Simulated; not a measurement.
# Sc2Ru2, a composed functional: a self-consistent calculation at fixed positions

Program: an electronic-structure code (development build), plane waves with its own PAW datasets. The cell is strained, with displaced atoms. It was generated, and needn't be a real material.

## Input

Lengths are in Å, energies in eV and positions fractional. Keys for the starting density, mixing and convergence are left out.

```yaml
crystal:
  lattice:
    - [6.409537, 0.01425, -0.026954]
    - [0.007125, 3.204974, 0.020581]
    - [-0.013477, 0.020581, 3.28939]
  atoms:
    - { symbol: Sc, position: [0.247487, 0.589516, 0.57283] }
    - { symbol: Sc, position: [0.726825, 0.525022, 0.471019] }
    - { symbol: Ru, position: [0.987049, 0.058968, 0.966906] }
    - { symbol: Ru, position: [0.477753, 0.966513, 0.016876] }
kpoints:
  mp_grid: { grid: [3, 6, 6], shift: [0.0, 0.0, 0.0] }
magnetization:
  spin_polarized: false
scf:
  occupations: { method: tetrahedron }
  lower_state_search: "off"
hamiltonian:
  pseudopotentials: { kind: paw }
  xc: { exchange: r2scan, correlation: pbe }
basis:
  ecutwfc: 500
```

## Result

- Free energy: -16062.7160 eV per cell, -4015.6790 eV per atom (its zero depends on the PAW datasets)
- Valence electrons: 54
- k-points at the start of the run: 56
- Spin: not polarised

Electrons near each atom are the smooth valence density's integral over a sphere (radii in Å: Sc 1.40, Ru 1.40). The spheres may overlap, only waves up to 11 Å⁻¹ are summed, and the values aren't ionic charges.

| Atom | Electrons |
|---|---|
| Sc 1 | 9.93 |
| Sc 2 | 9.75 |
| Ru 3 | 15.14 |
| Ru 4 | 15.30 |

Long-wave Fourier components of the smooth valence density, as its integral over the cell times exp(-iG·r), in electrons:

| h k l | d, Å | Re | Im |
|---|---|---|---|
| 1 0 0 | 6.409 | -1.13 | -0.94 |
| 0 0 1 | 3.289 | 7.92 | 2.87 |
| 0 1 0 | 3.205 | 7.40 | 3.10 |
| 2 0 0 | 3.205 | 6.99 | 2.40 |
| 1 0 -1 | 2.936 | -2.88 | -4.20 |
| 1 0 1 | 2.916 | 4.22 | 2.14 |
| 1 1 0 | 2.872 | 3.29 | -6.76 |
| 1 -1 0 | 2.861 | -2.44 | 4.05 |
| 0 1 1 | 2.310 | 21.6 | -4.41 |
| 2 0 -1 | 2.305 | 22.9 | 5.18 |
| 2 0 1 | 2.286 | 22.2 | 3.99 |
| 0 1 -1 | 2.281 | 21.9 | -3.75 |
| 2 1 0 | 2.271 | 21.9 | 0.10 |
| 2 -1 0 | 2.261 | 21.2 | 8.73 |

This state isn't known to be the ground state.
